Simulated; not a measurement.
# Si2Os2La, a composed functional: a self-consistent calculation at fixed positions

Program: an electronic-structure code (development build), plane waves with its own PAW datasets. The cell is a known structure type with other elements put in, at an estimated volume. It was generated, and needn't be a real material.

## Input

Lengths are in Å, energies in eV and positions fractional. Keys for the starting density, mixing and convergence are left out.

```yaml
crystal:
  lattice:
    - [0.0, 4.197874, 0.0]
    - [4.197874, 0.0, 0.0]
    - [2.098937, 2.098937, -4.91923]
  atoms:
    - { symbol: Si, position: [0.381, 0.381, 0.238] }
    - { symbol: Si, position: [0.619, 0.619, 0.762] }
    - { symbol: Os, position: [0.75, 0.25, 0.5] }
    - { symbol: Os, position: [0.25, 0.75, 0.5] }
    - { symbol: La, position: [0.0, 0.0, 0.0] }
kpoints:
  mp_grid: { grid: [5, 5, 4], shift: [0.5, 0.5, 0.0] }
magnetization:
  spin_polarized: false
scf:
  occupations: { method: fermi_dirac }
  lower_state_search: "off"
hamiltonian:
  pseudopotentials: { kind: paw }
  xc: { exchange: rpw86, correlation: lyp }
basis:
  ecutwfc: 420
```

## Result

- Free energy: -30493.4479 eV per cell, -6098.6896 eV per atom (its zero depends on the PAW datasets)
- Energy extrapolated to zero smearing: -30493.4008 eV per cell
- Valence electrons: 51
- k-points at the start of the run: 33
- Spin: not polarised

Electrons near each atom are the smooth valence density's integral over a sphere (radii in Å: Si 1.40, Os 1.40, La 1.40). The spheres may overlap, only waves up to 11 Å⁻¹ are summed, and the values aren't ionic charges.

| Atom | Electrons |
|---|---|
| Si 1 | 4.05 |
| Si 2 | 4.05 |
| Os 3 | 15.03 |
| Os 4 | 15.03 |
| La 5 | 8.34 |

Long-wave Fourier components of the smooth valence density, as its integral over the cell times exp(-iG·r), in electrons:

| h k l | d, Å | Re | Im |
|---|---|---|---|
| 0 0 1 | 4.919 | -18.1 | 0.00 |
| 0 1 0 | 3.861 | 2.97 | 0.00 |
| 0 1 1 | 3.861 | 2.97 | 0.00 |
| 1 0 0 | 3.861 | 2.97 | 0.00 |
| 1 0 1 | 3.861 | 2.97 | 0.00 |
| 1 1 1 | 2.968 | -11.9 | 0.00 |
| 1 -1 0 | 2.968 | -11.9 | 0.00 |
| 0 1 2 | 2.584 | 3.86 | 0.00 |
| 0 1 -1 | 2.584 | 3.86 | 0.00 |
| 1 0 2 | 2.584 | 3.86 | 0.00 |
| 1 0 -1 | 2.584 | 3.86 | 0.00 |
| 1 1 0 | 2.542 | 17.9 | 0.00 |
| 1 1 2 | 2.542 | 17.9 | 0.00 |
| 1 -1 1 | 2.542 | 17.9 | 0.00 |

This state isn't known to be the ground state.
